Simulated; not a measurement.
# K2Br6H, PBE: a self-consistent calculation at fixed positions

Program: an electronic-structure code (development build), plane waves with its own PAW datasets. The cell is a known structure type with other elements put in, at an estimated volume. It was generated, and needn't be a real material.

## Input

Lengths are in Å, energies in eV and positions fractional. Keys for the starting density, mixing and convergence are left out.

```yaml
crystal:
  lattice:
    - [0.0, 5.178011, 5.178011]
    - [5.178011, 0.0, 5.178011]
    - [5.178011, 5.178011, 0.0]
  atoms:
    - { symbol: K, position: [0.25, 0.25, 0.25] }
    - { symbol: K, position: [0.75, 0.75, 0.75] }
    - { symbol: Br, position: [0.75979, 0.24021, 0.24021] }
    - { symbol: Br, position: [0.24021, 0.75979, 0.24021] }
    - { symbol: Br, position: [0.24021, 0.75979, 0.75979] }
    - { symbol: Br, position: [0.75979, 0.24021, 0.75979] }
    - { symbol: Br, position: [0.24021, 0.24021, 0.75979] }
    - { symbol: Br, position: [0.75979, 0.75979, 0.24021] }
    - { symbol: H, position: [0.0, 0.0, 0.0] }
kpoints:
  mp_grid: { grid: [3, 3, 3], shift: [0.0, 0.0, 0.0] }
magnetization:
  spin_polarized: false
scf:
  occupations: { method: fermi_dirac, width: 0.0392 }
  lower_state_search: "off"
hamiltonian:
  pseudopotentials: { kind: paw }
  xc: pbe
basis:
  ecutwfc: 420
```

## Result

- Free energy: -19793.7494 eV per cell, -2199.3055 eV per atom (its zero depends on the PAW datasets)
- Energy extrapolated to zero smearing: -19793.6922 eV per cell
- Valence electrons: 61
- k-points at the start of the run: 4
- Spin: not polarised

Electrons near each atom are the smooth valence density's integral over a sphere (radii in Å: K 1.40, Br 1.40, H 0.66). The spheres may overlap, only waves up to 11 Å⁻¹ are summed, and the values aren't ionic charges.

| Atom | Electrons |
|---|---|
| K 1 | 7.78 |
| K 2 | 7.78 |
| Br 3 | 5.87 |
| Br 4 | 5.87 |
| Br 5 | 5.87 |
| Br 6 | 5.87 |
| Br 7 | 5.87 |
| Br 8 | 5.87 |
| H 9 | 0.35 |

Long-wave Fourier components of the smooth valence density, as its integral over the cell times exp(-iG·r), in electrons:

| h k l | d, Å | Re | Im |
|---|---|---|---|
| 0 0 1 | 5.979 | 2.85 | 0.00 |
| 0 1 0 | 5.979 | 2.85 | 0.00 |
| 1 0 0 | 5.979 | 2.85 | 0.00 |
| 1 1 1 | 5.979 | 2.85 | 0.00 |
| 0 1 1 | 5.178 | -2.76 | 0.00 |
| 1 0 1 | 5.178 | -2.76 | 0.00 |
| 1 1 0 | 5.178 | -2.76 | 0.00 |
| 0 1 -1 | 3.661 | 4.68 | 0.00 |
| 1 0 -1 | 3.661 | 4.68 | 0.00 |
| 1 1 2 | 3.661 | 4.68 | 0.00 |
| 1 2 1 | 3.661 | 4.68 | 0.00 |
| 1 -1 0 | 3.661 | 4.68 | 0.00 |
| 2 1 1 | 3.661 | 4.68 | 0.00 |
| 0 1 2 | 3.123 | 0.12 | 0.00 |

This state isn't known to be the ground state.
